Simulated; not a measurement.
# Co2O4Al2H6, PBE: a self-consistent calculation at fixed positions

Program: an electronic-structure code (development build), plane waves with its own PAW datasets. The cell is a stack of two films. It was generated, and needn't be a real material.

## Input

Lengths are in Å, energies in eV and positions fractional. Keys for the starting density, mixing and convergence are left out.

```yaml
crystal:
  lattice:
    - [3.901923, 0.020852, 0.010931]
    - [-1.814703, 3.301373, -0.019422]
    - [0.025998, -0.040112, 9.486589]
  atoms:
    - { symbol: Co, position: [0.62635, 0.487829, 0.188704] }
    - { symbol: Co, position: [0.953925, 0.153915, 0.401705] }
    - { symbol: O, position: [0.619127, 0.478989, 0.029167] }
    - { symbol: O, position: [0.954847, 0.140902, 0.237353] }
    - { symbol: O, position: [0.290407, 0.820423, 0.133895] }
    - { symbol: O, position: [0.62923, 0.481521, 0.34448] }
    - { symbol: Al, position: [0.36556, 0.784419, 0.946853] }
    - { symbol: Al, position: [0.002691, 0.106069, 0.701578] }
    - { symbol: H, position: [0.207465, 0.517508, 0.759877] }
    - { symbol: H, position: [0.150216, 0.99043, 0.890421] }
    - { symbol: H, position: [0.331308, 0.153198, 0.580416] }
    - { symbol: H, position: [0.78802, 0.677747, 0.642741] }
    - { symbol: H, position: [0.871504, 0.237198, 0.515228] }
    - { symbol: H, position: [0.687272, 0.077507, 0.826311] }
kpoints:
  mp_grid: { grid: [5, 5, 2], shift: [0.0, 0.5, 0.5] }
magnetization:
  spin_polarized: false
scf:
  occupations: { method: fermi_dirac }
  lower_state_search: "off"
hamiltonian:
  pseudopotentials: { kind: paw }
  xc: pbe
basis:
  ecutwfc: 420
```

## Result

- Free energy: -13677.2804 eV per cell, -976.9486 eV per atom (its zero depends on the PAW datasets)
- Energy extrapolated to zero smearing: -13677.1564 eV per cell
- Valence electrons: 70
- k-points at the start of the run: 25
- Spin: not polarised

Electrons near each atom are the smooth valence density's integral over a sphere (radii in Å: Co 1.39, O 0.95, Al 1.40, H 0.66). The spheres may overlap, only waves up to 11 Å⁻¹ are summed, and the values aren't ionic charges.

| Atom | Electrons |
|---|---|
| Co 1 | 19.60 |
| Co 2 | 18.03 |
| O 3 | 5.92 |
| O 4 | 5.75 |
| O 5 | 5.58 |
| O 6 | 5.88 |
| Al 7 | 2.91 |
| Al 8 | 2.73 |
| H 9 | 0.78 |
| H 10 | 0.77 |
| H 11 | 0.62 |
| H 12 | 0.70 |
| H 13 | 1.02 |
| H 14 | 0.76 |

Long-wave Fourier components of the smooth valence density, as its integral over the cell times exp(-iG·r), in electrons:

| h k l | d, Å | Re | Im |
|---|---|---|---|
| 0 0 1 | 9.486 | 0.09 | -33.6 |
| 0 0 2 | 4.743 | -8.73 | 0.49 |
| 1 0 0 | 3.429 | 1.07 | 16.0 |
| 0 1 0 | 3.311 | -8.27 | -12.8 |
| 1 -1 0 | 3.293 | 15.3 | -0.80 |
| 1 0 1 | 3.226 | -3.97 | -0.67 |
| 1 0 -1 | 3.224 | -28.4 | -3.94 |
| 0 0 3 | 3.162 | -5.34 | -7.59 |
| 0 1 -1 | 3.134 | -2.53 | 3.23 |
| 1 -1 1 | 3.120 | -4.95 | -25.7 |
| 0 1 1 | 3.118 | -18.1 | 20.1 |
| 1 -1 -1 | 3.102 | 0.19 | -4.43 |
| 1 0 2 | 2.780 | 1.51 | 11.3 |
| 1 0 -2 | 2.778 | 6.52 | -19.5 |

This state isn't known to be the ground state.
